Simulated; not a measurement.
# O8Zn4Ho4, r2SCAN: a self-consistent calculation at fixed positions

Program: an electronic-structure code (development build), plane waves with its own PAW datasets. The cell is a known structure type with other elements put in, at an estimated volume. It was generated, and needn't be a real material.

## Input

Lengths are in Å, energies in eV and positions fractional. Keys for the starting density, mixing and convergence are left out.

```yaml
crystal:
  lattice:
    - [3.262051, 0.0, 0.0]
    - [0.0, 5.686679, 0.0]
    - [0.0, 0.0, 11.071497]
  atoms:
    - { symbol: O, position: [0.25, 0.249, 0.461] }
    - { symbol: O, position: [0.75, 0.251, 0.961] }
    - { symbol: O, position: [0.75, 0.751, 0.539] }
    - { symbol: O, position: [0.25, 0.749, 0.039] }
    - { symbol: Zn, position: [0.25, 0.796, 0.631] }
    - { symbol: Zn, position: [0.75, 0.704, 0.131] }
    - { symbol: Zn, position: [0.75, 0.204, 0.369] }
    - { symbol: Zn, position: [0.25, 0.296, 0.869] }
    - { symbol: O, position: [0.25, 0.046, 0.745] }
    - { symbol: O, position: [0.75, 0.454, 0.245] }
    - { symbol: O, position: [0.75, 0.954, 0.255] }
    - { symbol: O, position: [0.25, 0.546, 0.755] }
    - { symbol: Ho, position: [0.25, 0.189, 0.131] }
    - { symbol: Ho, position: [0.75, 0.311, 0.631] }
    - { symbol: Ho, position: [0.75, 0.811, 0.869] }
    - { symbol: Ho, position: [0.25, 0.689, 0.369] }
kpoints:
  mp_grid: { grid: [6, 3, 2], shift: [0.5, 0.0, 0.0] }
magnetization:
  spin_polarized: false
scf:
  occupations: { method: fermi_dirac, width: 0.0243 }
  lower_state_search: standard
hamiltonian:
  pseudopotentials: { kind: paw }
  xc: r2scan
basis:
  ecutwfc: 500
```

## Result

- Free energy: -63177.7344 eV per cell, -3948.6084 eV per atom (its zero depends on the PAW datasets)
- Energy extrapolated to zero smearing: -63177.6287 eV per cell
- Valence electrons: 180
- k-points at the start of the run: 12
- Spin: not polarised

Electrons near each atom are the smooth valence density's integral over a sphere (radii in Å: O 0.95, Zn 1.40, Ho 1.40). The spheres may overlap, only waves up to 11 Å⁻¹ are summed, and the values aren't ionic charges.

| Atom | Electrons |
|---|---|
| O 1 | 5.71 |
| O 2 | 5.71 |
| O 3 | 5.71 |
| O 4 | 5.71 |
| Zn 5 | 12.16 |
| Zn 6 | 12.16 |
| Zn 7 | 12.16 |
| Zn 8 | 12.16 |
| O 9 | 5.76 |
| O 10 | 5.76 |
| O 11 | 5.76 |
| O 12 | 5.76 |
| Ho 13 | 18.99 |
| Ho 14 | 18.99 |
| Ho 15 | 18.99 |
| Ho 16 | 18.99 |

Long-wave Fourier components of the smooth valence density, as its integral over the cell times exp(-iG·r), in electrons:

| h k l | d, Å | Re | Im |
|---|---|---|---|
| 0 0 2 | 5.536 | -11.1 | 0.00 |
| 0 1 1 | 5.058 | 9.03 | 0.00 |
| 0 1 -1 | 5.058 | 9.03 | 0.00 |
| 0 1 2 | 3.967 | -13.1 | 0.00 |
| 0 1 -2 | 3.967 | 13.1 | 0.00 |
| 1 0 1 | 3.129 | -1.79 | 0.00 |
| 1 0 -1 | 3.129 | 1.79 | 0.00 |
| 0 1 3 | 3.096 | -7.18 | 0.00 |
| 0 1 -3 | 3.096 | -7.18 | 0.00 |
| 0 2 0 | 2.843 | -68.2 | 0.00 |
| 0 0 4 | 2.768 | -56.2 | 0.00 |
| 0 2 1 | 2.754 | -29.8 | 0.00 |
| 0 2 -1 | 2.754 | 29.8 | 0.00 |
| 1 1 1 | 2.741 | -36.5 | 0.00 |

This state isn't known to be the ground state.
